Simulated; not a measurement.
# F6TiK2, r2SCAN: a self-consistent calculation at fixed positions

Program: an electronic-structure code (development build), plane waves with its own PAW datasets. The cell is a slab in vacuum. It was generated, and needn't be a real material.

## Input

Lengths are in Å, energies in eV and positions fractional. Keys for the starting density, mixing and convergence are left out.

```yaml
crystal:
  lattice:
    - [5.705703, 0.0, 0.0]
    - [0.050187, 4.7133, 0.0]
    - [0.0, 0.0, 13.032457]
  atoms:
    - { symbol: F, position: [0.38834, 0.26998, 0.351723] }
    - { symbol: F, position: [0.856253, 0.256468, 0.350788] }
    - { symbol: F, position: [0.608879, 0.258857, 0.17344] }
    - { symbol: F, position: [0.858145, 0.767016, 0.234227] }
    - { symbol: F, position: [0.094724, 0.728104, 0.026565] }
    - { symbol: F, position: [0.387367, 0.76206, 0.233405] }
    - { symbol: Ti, position: [0.621771, 0.029766, 0.294535] }
    - { symbol: K, position: [0.572977, 0.707793, 0.04119] }
    - { symbol: K, position: [0.115848, 0.292956, 0.169864] }
kpoints:
  mp_grid: { grid: [3, 4, 1], shift: [0.5, 0.5, 0.0] }
magnetization:
  spin_polarized: false
scf:
  occupations: { method: fermi_dirac }
hamiltonian:
  pseudopotentials: { kind: paw }
  xc: r2scan
basis:
  ecutwfc: 500
```

## Result

- Free energy: -10458.3267 eV per cell, -1162.0363 eV per atom (its zero depends on the PAW datasets)
- Energy extrapolated to zero smearing: -10458.3247 eV per cell
- Valence electrons: 72
- k-points at the start of the run: 6
- Spin: not polarised

Electrons near each atom are the smooth valence density's integral over a sphere (radii in Å: F 0.96, Ti 1.40, K 1.40). The spheres may overlap, only waves up to 11 Å⁻¹ are summed, and the values aren't ionic charges.

| Atom | Electrons |
|---|---|
| F 1 | 6.69 |
| F 2 | 6.69 |
| F 3 | 6.71 |
| F 4 | 6.68 |
| F 5 | 6.67 |
| F 6 | 6.69 |
| Ti 7 | 11.46 |
| K 8 | 7.80 |
| K 9 | 7.81 |

Long-wave Fourier components of the smooth valence density, as its integral over the cell times exp(-iG·r), in electrons:

| h k l | d, Å | Re | Im |
|---|---|---|---|
| 0 0 1 | 13.033 | 12.6 | -53.1 |
| 0 0 2 | 6.516 | -20.7 | -2.53 |
| 1 0 0 | 5.705 | -9.12 | 7.02 |
| 1 0 1 | 5.226 | 9.60 | 5.38 |
| 1 0 -1 | 5.226 | -5.53 | -12.1 |
| 0 1 0 | 4.713 | 4.08 | -1.48 |
| 0 1 1 | 4.432 | -12.7 | 9.83 |
| 0 1 -1 | 4.432 | 2.50 | 22.2 |
| 0 0 3 | 4.344 | 12.1 | 7.39 |
| 1 0 2 | 4.293 | 2.81 | -10.0 |
| 1 0 -2 | 4.293 | 10.7 | -4.40 |
| 0 1 2 | 3.819 | 1.18 | 16.2 |
| 0 1 -2 | 3.819 | -18.8 | 4.79 |
| 1 1 0 | 3.653 | -3.19 | 8.04 |

This state isn't known to be the ground state.
